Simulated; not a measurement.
# Ni3RhTa2Ga2, r2SCAN: a self-consistent calculation at fixed positions

Program: an electronic-structure code (development build), plane waves with its own PAW datasets. The cell is a crystal's, with a point defect. It was generated, and needn't be a real material.

## Input

Lengths are in Å, energies in eV and positions fractional. Keys for the starting density, mixing and convergence are left out.

```yaml
crystal:
  lattice:
    - [-3.06435, 0.02151, 3.117222]
    - [3.036355, 0.011506, 3.089226]
    - [-0.010003, 6.00817, 0.033016]
  atoms:
    - { symbol: Ni, position: [0.983761, 0.557091, 0.234303] }
    - { symbol: Ni, position: [0.464254, 0.063439, 0.734159] }
    - { symbol: Ni, position: [0.91766, 0.447962, 0.746193] }
    - { symbol: Rh, position: [0.44676, 0.883676, 0.252027] }
    - { symbol: Ta, position: [0.996182, 0.939339, 0.526059] }
    - { symbol: Ta, position: [0.468371, 0.462968, 0.989567] }
    - { symbol: Ga, position: [0.017575, 0.957624, 0.001012] }
    - { symbol: Ga, position: [0.487274, 0.494513, 0.54377] }
kpoints:
  mp_grid: { grid: [4, 4, 3], shift: [0.0, 0.5, 0.5] }
magnetization:
  spin_polarized: false
scf:
  occupations: { method: fermi_dirac, width: 0.0305 }
  lower_state_search: "off"
hamiltonian:
  pseudopotentials: { kind: paw }
  xc: r2scan
basis:
  ecutwfc: 500
```

## Result

- Free energy: -51421.2541 eV per cell, -6427.6568 eV per atom (its zero depends on the PAW datasets)
- Energy extrapolated to zero smearing: -51421.2494 eV per cell
- Valence electrons: 123
- k-points at the start of the run: 24
- Spin: not polarised

Electrons near each atom are the smooth valence density's integral over a sphere (radii in Å: Ni 1.38, Rh 1.40, Ta 1.40, Ga 1.40). The spheres may overlap, only waves up to 11 Å⁻¹ are summed, and the values aren't ionic charges.

| Atom | Electrons |
|---|---|
| Ni 1 | 18.00 |
| Ni 2 | 18.22 |
| Ni 3 | 18.11 |
| Rh 4 | 16.71 |
| Ta 5 | 11.28 |
| Ta 6 | 11.34 |
| Ga 7 | 12.42 |
| Ga 8 | 12.59 |

Long-wave Fourier components of the smooth valence density, as its integral over the cell times exp(-iG·r), in electrons:

| h k l | d, Å | Re | Im |
|---|---|---|---|
| 0 0 1 | 6.008 | -0.05 | 7.18 |
| 1 0 0 | 4.370 | 1.27 | -2.24 |
| 0 1 0 | 4.331 | -5.78 | 7.20 |
| 1 0 1 | 3.551 | 0.50 | -8.20 |
| 0 1 1 | 3.522 | 25.4 | 1.51 |
| 1 0 -1 | 3.518 | 13.1 | 4.85 |
| 0 1 -1 | 3.505 | -21.3 | -2.76 |
| 1 1 0 | 3.103 | -10.8 | -6.06 |
| 1 -1 0 | 3.050 | -16.5 | -18.2 |
| 0 0 2 | 3.004 | -21.7 | -12.0 |
| 1 1 1 | 2.769 | 1.91 | 0.39 |
| 1 1 -1 | 2.745 | -0.74 | 1.61 |
| 1 -1 1 | 2.723 | 8.82 | -0.49 |
| 1 -1 -1 | 2.716 | -7.84 | -2.47 |

This state isn't known to be the ground state.
